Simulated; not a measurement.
# TlS2Cr, HSE06: a self-consistent calculation at fixed positions

Program: an electronic-structure code (development build), plane waves with its own PAW datasets. The cell is strained, with displaced atoms. It was generated, and needn't be a real material.

## Input

Lengths are in Å, energies in eV and positions fractional. Keys for the starting density, mixing and convergence are left out.

```yaml
crystal:
  lattice:
    - [3.549029, 0.013105, -0.039505]
    - [-1.763165, 3.065971, 0.091812]
    - [-1.852317, 1.189458, 7.285404]
  atoms:
    - { symbol: Tl, position: [0.075956, 0.719255, 0.506243] }
    - { symbol: S, position: [0.380647, 0.606491, 0.168593] }
    - { symbol: Cr, position: [0.961874, 0.984219, 0.986778] }
    - { symbol: S, position: [0.639355, 0.425445, 0.813612] }
kpoints:
  mp_grid: { grid: [4, 4, 2], shift: [0, 0, 0] }
magnetization:
  spin_polarized: false
scf:
  occupations: { method: fermi_dirac }
hamiltonian:
  pseudopotentials: { kind: paw }
  xc: hse06
basis:
  ecutwfc: 420
```

## Result

The hybrid ran on the mesh above. Its free energy and density were then corrected to a 6×6×3 mesh, by adding the change that a PBE run showed between the two meshes.

- Free energy: -16629.4103 eV per cell, -4157.3526 eV per atom (its zero depends on the PAW datasets)
- Valence electrons: 39
- k-points at the start of the run: 20
- Spin: not polarised

Electrons near each atom are the smooth valence density's integral over a sphere (radii in Å: Tl 1.40, S 1.32, Cr 1.40). The spheres may overlap, only waves up to 11 Å⁻¹ are summed, and the values aren't ionic charges.

| Atom | Electrons |
|---|---|
| Tl 1 | 11.21 |
| S 2 | 5.38 |
| Cr 3 | 13.42 |
| S 4 | 5.47 |

Long-wave Fourier components of the smooth valence density, as its integral over the cell times exp(-iG·r), in electrons:

| h k l | d, Å | Re | Im |
|---|---|---|---|
| 0 0 1 | 7.234 | 6.04 | 1.75 |
| 0 0 2 | 3.617 | 14.2 | 0.61 |
| 1 0 0 | 3.054 | 11.6 | -0.78 |
| 1 -1 -1 | 3.050 | 9.19 | 6.32 |
| 0 1 0 | 3.020 | 3.53 | 8.27 |
| 0 1 1 | 2.991 | 10.8 | -5.19 |
| 1 0 -1 | 2.963 | 4.74 | 4.16 |
| 1 -1 0 | 2.914 | 5.79 | -3.95 |
| 1 -1 -2 | 2.717 | 1.34 | -5.06 |
| 1 0 1 | 2.685 | -1.22 | 5.84 |
| 0 1 -1 | 2.619 | 6.51 | -5.07 |
| 0 1 2 | 2.564 | 10.9 | 7.98 |
| 1 0 -2 | 2.509 | 16.8 | -2.20 |
| 1 -1 1 | 2.452 | 14.5 | 6.21 |

This state isn't known to be the ground state.
